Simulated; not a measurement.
# Re4Ni4Ga4, a composed functional +U: a self-consistent calculation at fixed positions

Program: an electronic-structure code (development build), plane waves with its own PAW datasets. The cell is a known structure type with other elements put in, at an estimated volume. It was generated, and needn't be a real material.

## Input

Lengths are in Å, energies in eV and positions fractional. Keys for the starting density, mixing and convergence are left out.

```yaml
crystal:
  lattice:
    - [6.181792, 0.0, 0.0]
    - [0.0, 3.525416, 0.0]
    - [0.0, 0.0, 7.173418]
  atoms:
    - { symbol: Re, position: [0.021, 0.25, 0.18] }
    - { symbol: Re, position: [0.479, 0.75, 0.68] }
    - { symbol: Re, position: [0.521, 0.25, 0.32] }
    - { symbol: Re, position: [0.979, 0.75, 0.82] }
    - { symbol: Ni, position: [0.142, 0.25, 0.561] }
    - { symbol: Ni, position: [0.358, 0.75, 0.061] }
    - { symbol: Ni, position: [0.642, 0.25, 0.939] }
    - { symbol: Ni, position: [0.858, 0.75, 0.439] }
    - { symbol: Ga, position: [0.765, 0.25, 0.623] }
    - { symbol: Ga, position: [0.735, 0.75, 0.123] }
    - { symbol: Ga, position: [0.265, 0.25, 0.877] }
    - { symbol: Ga, position: [0.235, 0.75, 0.377] }
kpoints:
  mp_grid: { grid: [3, 5, 3], shift: [0.5, 0.5, 0.5] }
magnetization:
  spin_polarized: false
scf:
  occupations: { method: fermi_dirac }
  lower_state_search: "off"
hamiltonian:
  pseudopotentials: { kind: paw }
  xc:
    exchange: { pbe: { weight: 1.0, kappa: 0.829, mu: 0.2119 } }
    correlation: pbe
  hubbard:
    projectors: all-electron-ortho-atomic
    sites: [{ species: Ni, l: d, u_eff: 1.38 }]
basis:
  ecutwfc: 420
```

## Result

- Free energy: -81892.6228 eV per cell, -6824.3852 eV per atom (its zero depends on the PAW datasets)
- Energy extrapolated to zero smearing: -81892.4487 eV per cell
- Valence electrons: 184
- k-points at the start of the run: 12
- Spin: not polarised

Electrons near each atom are the smooth valence density's integral over a sphere (radii in Å: Re 1.40, Ni 1.38, Ga 1.40). The spheres may overlap, only waves up to 11 Å⁻¹ are summed, and the values aren't ionic charges.

| Atom | Electrons |
|---|---|
| Re 1 | 13.55 |
| Re 2 | 13.55 |
| Re 3 | 13.55 |
| Re 4 | 13.55 |
| Ni 5 | 18.13 |
| Ni 6 | 18.13 |
| Ni 7 | 18.13 |
| Ni 8 | 18.13 |
| Ga 9 | 12.95 |
| Ga 10 | 12.95 |
| Ga 11 | 12.95 |
| Ga 12 | 12.95 |

Eigenvalues of the Hubbard occupation matrices (for one spin):

- Ni 5 3d: 0.86 0.88 0.88 0.89 0.94
- Ni 6 3d: 0.86 0.88 0.88 0.89 0.94
- Ni 7 3d: 0.86 0.88 0.88 0.89 0.94
- Ni 8 3d: 0.86 0.88 0.88 0.89 0.94

Long-wave Fourier components of the smooth valence density, as its integral over the cell times exp(-iG·r), in electrons:

| h k l | d, Å | Re | Im |
|---|---|---|---|
| 1 0 1 | 4.683 | -20.6 | 0.00 |
| 1 0 -1 | 4.683 | -20.6 | 0.00 |
| 0 0 2 | 3.587 | 18.7 | 0.00 |
| 0 1 1 | 3.164 | 15.7 | 0.00 |
| 0 1 -1 | 3.164 | -15.7 | 0.00 |
| 1 0 2 | 3.102 | 3.48 | 0.00 |
| 1 0 -2 | 3.102 | -3.48 | 0.00 |
| 2 0 0 | 3.091 | -15.4 | 0.00 |
| 2 0 1 | 2.839 | 7.60 | 0.00 |
| 2 0 -1 | 2.839 | -7.60 | 0.00 |
| 1 1 1 | 2.817 | 11.4 | 0.00 |
| 1 1 -1 | 2.817 | 11.4 | 0.00 |
| 1 -1 1 | 2.817 | -11.4 | 0.00 |
| 1 -1 -1 | 2.817 | -11.4 | 0.00 |

This state isn't known to be the ground state.
